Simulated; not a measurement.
# CaCd, r2SCAN: a self-consistent calculation at fixed positions

Program: an electronic-structure code (development build), plane waves with its own PAW datasets. The cell is a known structure type with other elements put in, then strained and with its atoms displaced. It was generated, and needn't be a real material.

## Input

Lengths are in Å, energies in eV and positions fractional. Keys for the starting density, mixing and convergence are left out.

```yaml
crystal:
  lattice:
    - [-0.002569, 2.940985, 2.9618]
    - [2.903312, 0.022776, 2.936455]
    - [2.918001, 2.930329, 0.008087]
  atoms:
    - { symbol: Ca, position: [0.939232, 0.972458, 0.059059] }
    - { symbol: Cd, position: [0.473478, 0.455305, 0.575795] }
kpoints:
  mp_grid: { grid: [5, 5, 5], shift: [0.5, 0.0, 0.5] }
magnetization:
  spin_polarized: false
scf:
  occupations: { method: fermi_dirac }
  lower_state_search: "off"
hamiltonian:
  pseudopotentials: { kind: paw }
  xc: r2scan
basis:
  ecutwfc: 500
```

## Result

- Free energy: -10089.6233 eV per cell, -5044.8117 eV per atom (its zero depends on the PAW datasets)
- Energy extrapolated to zero smearing: -10089.6033 eV per cell
- Valence electrons: 30
- k-points at the start of the run: 63
- Spin: not polarised

Electrons near each atom are the smooth valence density's integral over a sphere (radii in Å: Ca 1.40, Cd 1.40). The spheres may overlap, only waves up to 11 Å⁻¹ are summed, and the values aren't ionic charges.

| Atom | Electrons |
|---|---|
| Ca 1 | 8.54 |
| Cd 2 | 18.92 |

Long-wave Fourier components of the smooth valence density, as the integral over the cell of the density times exp(-iG·r), in electrons:

| h k l | d, Å | Re | Im |
|---|---|---|---|
| 1 0 0 | 3.394 | -8.64 | -0.12 |
| 1 1 1 | 3.391 | -8.49 | 1.55 |
| 0 0 1 | 3.378 | -7.17 | 4.43 |
| 0 1 0 | 3.356 | -7.87 | -2.95 |
| 1 1 0 | 2.945 | 16.6 | 8.60 |
| 1 0 1 | 2.924 | 18.0 | -3.97 |
| 0 1 1 | 2.912 | 18.2 | -3.61 |
| 2 1 1 | 2.087 | 12.9 | 3.39 |
| 1 0 -1 | 2.077 | 10.5 | 8.39 |
| 1 1 2 | 2.068 | 12.1 | -5.35 |
| 1 2 1 | 2.064 | 12.8 | 3.71 |
| 0 1 -1 | 2.063 | 10.2 | 8.53 |
| 1 -1 0 | 2.059 | 13.2 | -0.31 |
| 2 1 0 | 1.781 | -4.65 | -2.12 |

This state isn't known to be the ground state.
